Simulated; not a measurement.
# V, r2SCAN: a self-consistent calculation at fixed positions

Program: an electronic-structure code (development build), plane waves with its own PAW datasets. The system is an isolated atom, molecule or cluster in a periodic box.

## Input

Lengths are in Å, energies in eV and positions fractional. Keys for the starting density, mixing and convergence are left out.

```yaml
crystal:
  lattice:
    - [11.314959, 0.0, 0.0]
    - [0.0, 11.316999, 0.0]
    - [0.0, 0.0, 9.062179]
  atoms:
    - { symbol: V, position: [0.740594, 0.928944, 0.681193] }
kpoints:
  mp_grid: { grid: [1, 1, 1], shift: [0.0, 0.0, 0.0] }
magnetization:
  spin_polarized: false
scf:
  occupations: { method: fermi_dirac }
  lower_state_search: "off"
hamiltonian:
  pseudopotentials: { kind: paw }
  xc: r2scan
basis:
  ecutwfc: 500
```

## Result

- Free energy: -2908.6344 eV per cell, -2908.6344 eV per atom (its zero depends on the PAW datasets)
- Energy extrapolated to zero smearing: -2908.2879 eV per cell
- Valence electrons: 13
- k-points at the start of the run: 1
- Spin: not polarised

Electrons near each atom are the smooth valence density's integral over a sphere (radii in Å: V 1.40). The spheres may overlap, only waves up to 11 Å⁻¹ are summed, and the values aren't ionic charges.

| Atom | Electrons |
|---|---|
| V 1 | 11.38 |

Long-wave Fourier components of the smooth valence density, as its integral over the cell times exp(-iG·r), in electrons:

| h k l | d, Å | Re | Im |
|---|---|---|---|
| 0 1 0 | 11.317 | 11.2 | 5.36 |
| 1 0 0 | 11.315 | -0.73 | 12.4 |
| 0 0 1 | 9.062 | -5.07 | 11.0 |
| 1 1 0 | 8.002 | -5.76 | 10.4 |
| 1 -1 0 | 8.002 | 4.49 | 11.0 |
| 0 1 1 | 7.074 | -8.95 | 7.42 |
| 0 1 -1 | 7.074 | 0.16 | -11.6 |
| 1 0 1 | 7.073 | -10.2 | -5.48 |
| 1 0 -1 | 7.073 | 10.8 | -4.24 |
| 1 1 1 | 5.998 | -6.62 | -9.02 |
| 1 1 -1 | 5.998 | 11.2 | 0.82 |
| 1 -1 1 | 5.998 | -11.2 | -0.50 |
| 1 -1 -1 | 5.998 | 7.64 | -8.18 |
| 0 2 0 | 5.659 | 6.91 | 8.58 |

A later search on this cell and these settings reached a state 541 meV per atom lower, so the state above isn't the ground state.
